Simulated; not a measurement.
# Se2MoAg, r2SCAN: a self-consistent calculation at fixed positions

Program: an electronic-structure code (development build), plane waves with its own PAW datasets. The cell is a known structure type with other elements put in, at an estimated volume. It was generated, and needn't be a real material.

## Input

Lengths are in Å, energies in eV and positions fractional. Keys for the starting density, mixing and convergence are left out.

```yaml
crystal:
  lattice:
    - [3.76785, 0.0, 0.0]
    - [-1.883925, 3.263054, 0.0]
    - [-1.883925, 1.087685, 7.220603]
  atoms:
    - { symbol: Se, position: [0.14, 0.86, 0.42] }
    - { symbol: Mo, position: [0.73, 0.27, 0.19] }
    - { symbol: Ag, position: [0.27, 0.73, 0.81] }
    - { symbol: Se, position: [0.0, 0.0, 0.0] }
kpoints:
  mp_grid: { grid: [6, 6, 3], shift: [0.5, 0.5, 0.5] }
magnetization:
  spin_polarized: false
scf:
  occupations: { method: gaussian, width: 0.0945 }
  lower_state_search: "off"
hamiltonian:
  pseudopotentials: { kind: paw }
  xc: r2scan
basis:
  ecutwfc: 500
```

## Result

- Free energy: -23527.4331 eV per cell, -5881.8583 eV per atom (its zero depends on the PAW datasets)
- Energy extrapolated to zero smearing: -23527.4235 eV per cell
- Valence electrons: 65
- k-points at the start of the run: 33
- Spin: not polarised

Electrons near each atom are the smooth valence density's integral over a sphere (radii in Å: Se 1.40, Mo 1.40, Ag 1.40). The spheres may overlap, only waves up to 11 Å⁻¹ are summed, and the values aren't ionic charges.

| Atom | Electrons |
|---|---|
| Se 1 | 15.03 |
| Mo 2 | 12.50 |
| Ag 3 | 18.08 |
| Se 4 | 15.47 |

Long-wave Fourier components of the smooth valence density, as its integral over the cell times exp(-iG·r), in electrons:

| h k l | d, Å | Re | Im |
|---|---|---|---|
| 0 0 1 | 7.221 | 12.8 | -2.40 |
| 0 0 2 | 3.610 | 1.65 | 13.7 |
| 0 1 0 | 3.227 | 15.9 | 13.7 |
| 1 0 0 | 3.227 | 15.9 | -13.7 |
| 1 -1 -1 | 3.227 | 16.0 | 13.7 |
| 0 1 1 | 3.124 | -11.3 | -9.70 |
| 1 -1 0 | 3.124 | -11.3 | -9.70 |
| 1 0 -1 | 3.124 | -11.3 | 9.70 |
| 1 -1 -2 | 2.795 | 17.5 | -1.46 |
| 0 1 -1 | 2.795 | 17.4 | -1.45 |
| 1 0 1 | 2.795 | 17.4 | 1.45 |
| 0 1 2 | 2.607 | -3.70 | 5.42 |
| 1 0 -2 | 2.607 | -3.70 | -5.42 |
| 1 -1 1 | 2.607 | -3.71 | 5.43 |

This state isn't known to be the ground state.
